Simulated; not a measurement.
# Hf2Br8, a composed functional: a self-consistent calculation at fixed positions

Program: an electronic-structure code (development build), plane waves with its own PAW datasets. The cell is a known structure type with other elements put in, at an estimated volume, with no exact symmetry. It was generated, and needn't be a real material.

## Input

Lengths are in Å, energies in eV and positions fractional. Keys for the starting density, mixing and convergence are left out.

```yaml
crystal:
  lattice:
    - [6.73193609, 0.02651566, -0.05653649]
    - [0.03091561, 7.89751852, -0.02188377]
    - [-2.20552289, -0.02586582, 6.45902632]
  atoms:
    - { symbol: Hf, position: [0.470465, 0.341539, 0.238938] }
    - { symbol: Hf, position: [0.521511, 0.692306, 0.748531] }
    - { symbol: Br, position: [0.228599, 0.581641, 0.992004] }
    - { symbol: Br, position: [0.725651, 0.624453, 0.498638] }
    - { symbol: Br, position: [0.718494, 0.422785, 0.984068] }
    - { symbol: Br, position: [0.270746, 0.382106, 0.515935] }
    - { symbol: Br, position: [0.224851, 0.132141, 0.051795] }
    - { symbol: Br, position: [0.780865, 0.116554, 0.499944] }
    - { symbol: Br, position: [0.780915, 0.844193, 0.978647] }
    - { symbol: Br, position: [0.22894, 0.852573, 0.505683] }
kpoints:
  mp_grid: { grid: [3, 3, 3], shift: [0.0, 0.5, 0.0] }
magnetization:
  spin_polarized: false
scf:
  occupations: { method: fermi_dirac }
  lower_state_search: "off"
hamiltonian:
  pseudopotentials: { kind: paw }
  xc: { exchange: { rpw86: 0.3, slater: 0.7 }, correlation: pbe }
basis:
  ecutwfc: 420
```

## Result

- Free energy: -52662.7348 eV per cell, -5266.2735 eV per atom (its zero depends on the PAW datasets)
- Energy extrapolated to zero smearing: -52662.7348 eV per cell
- Valence electrons: 108
- k-points at the start of the run: 14
- Spin: not polarised

Electrons near each atom are the smooth valence density's integral over a sphere (radii in Å: Hf 1.40, Br 1.40). The spheres may overlap, only waves up to 11 Å⁻¹ are summed, and the values aren't ionic charges.

| Atom | Electrons |
|---|---|
| Hf 1 | 23.76 |
| Hf 2 | 24.06 |
| Br 3 | 6.02 |
| Br 4 | 6.05 |
| Br 5 | 6.04 |
| Br 6 | 6.01 |
| Br 7 | 6.10 |
| Br 8 | 5.95 |
| Br 9 | 6.22 |
| Br 10 | 6.07 |

Long-wave Fourier components of the smooth valence density, as its integral over the cell times exp(-iG·r), in electrons:

| h k l | d, Å | Re | Im |
|---|---|---|---|
| 0 1 0 | 7.897 | -25.4 | 3.93 |
| 0 0 1 | 6.440 | 0.84 | 0.62 |
| 1 0 0 | 6.352 | -43.8 | -1.31 |
| 1 0 -1 | 5.529 | 9.03 | 0.32 |
| 0 1 -1 | 5.004 | 36.7 | -3.94 |
| 0 1 1 | 4.978 | -43.1 | 0.95 |
| 1 1 0 | 4.963 | 14.0 | -0.06 |
| 1 -1 0 | 4.936 | 31.2 | 2.94 |
| 1 1 -1 | 4.550 | -41.7 | 3.90 |
| 1 -1 -1 | 4.509 | 37.9 | 1.47 |
| 0 2 0 | 3.949 | -21.0 | 4.26 |
| 1 0 1 | 3.920 | -8.16 | -0.59 |
| 1 1 1 | 3.512 | 31.8 | -0.87 |
| 1 -1 1 | 3.511 | -28.1 | -7.48 |

This state isn't known to be the ground state.
